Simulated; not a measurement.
# TeAg, RPBE: a self-consistent calculation at fixed positions

Program: an electronic-structure code (development build), plane waves with its own PAW datasets. The cell is a known structure type with other elements put in, at an estimated volume. It was generated, and needn't be a real material.

## Input

Lengths are in Å, energies in eV and positions fractional. Keys for the starting density, mixing and convergence are left out.

```yaml
crystal:
  lattice:
    - [3.594651, 0.0, 0.0]
    - [0.0, 3.594651, 0.0]
    - [0.0, 0.0, 3.594651]
  atoms:
    - { symbol: Te, position: [0.5, 0.5, 0.5] }
    - { symbol: Ag, position: [0.0, 0.0, 0.0] }
kpoints:
  mp_grid: { grid: [5, 5, 5], shift: [0.0, 0.0, 0.0] }
magnetization:
  spin_polarized: false
scf:
  occupations: { method: gaussian, width: 0.054 }
  lower_state_search: "off"
hamiltonian:
  pseudopotentials: { kind: paw }
  xc: rpbe
basis:
  ecutwfc: 420
```

## Result

- Free energy: -14586.9067 eV per cell, -7293.4533 eV per atom (its zero depends on the PAW datasets)
- Energy extrapolated to zero smearing: -14586.9053 eV per cell
- Valence electrons: 35
- k-points at the start of the run: 10
- Spin: not polarised

Electrons near each atom are the smooth valence density's integral over a sphere (radii in Å: Te 1.40, Ag 1.40). The spheres may overlap, only waves up to 11 Å⁻¹ are summed, and the values aren't ionic charges.

| Atom | Electrons |
|---|---|
| Te 1 | 14.02 |
| Ag 2 | 17.91 |

Long-wave Fourier components of the smooth valence density, as the integral over the cell of the density times exp(-iG·r), in electrons:

| h k l | d, Å | Re | Im |
|---|---|---|---|
| 0 0 1 | 3.595 | 3.35 | 0.00 |
| 0 1 0 | 3.595 | 3.35 | 0.00 |
| 1 0 0 | 3.595 | 3.35 | 0.00 |
| 0 1 1 | 2.542 | 19.0 | 0.00 |
| 0 1 -1 | 2.542 | 19.0 | 0.00 |
| 1 0 1 | 2.542 | 19.0 | 0.00 |
| 1 0 -1 | 2.542 | 19.0 | 0.00 |
| 1 1 0 | 2.542 | 19.0 | 0.00 |
| 1 -1 0 | 2.542 | 19.0 | 0.00 |
| 1 1 1 | 2.075 | 2.57 | 0.00 |
| 1 1 -1 | 2.075 | 2.57 | 0.00 |
| 1 -1 1 | 2.075 | 2.57 | 0.00 |
| 1 -1 -1 | 2.075 | 2.57 | 0.00 |
| 0 0 2 | 1.797 | 12.3 | 0.00 |

This state isn't known to be the ground state.
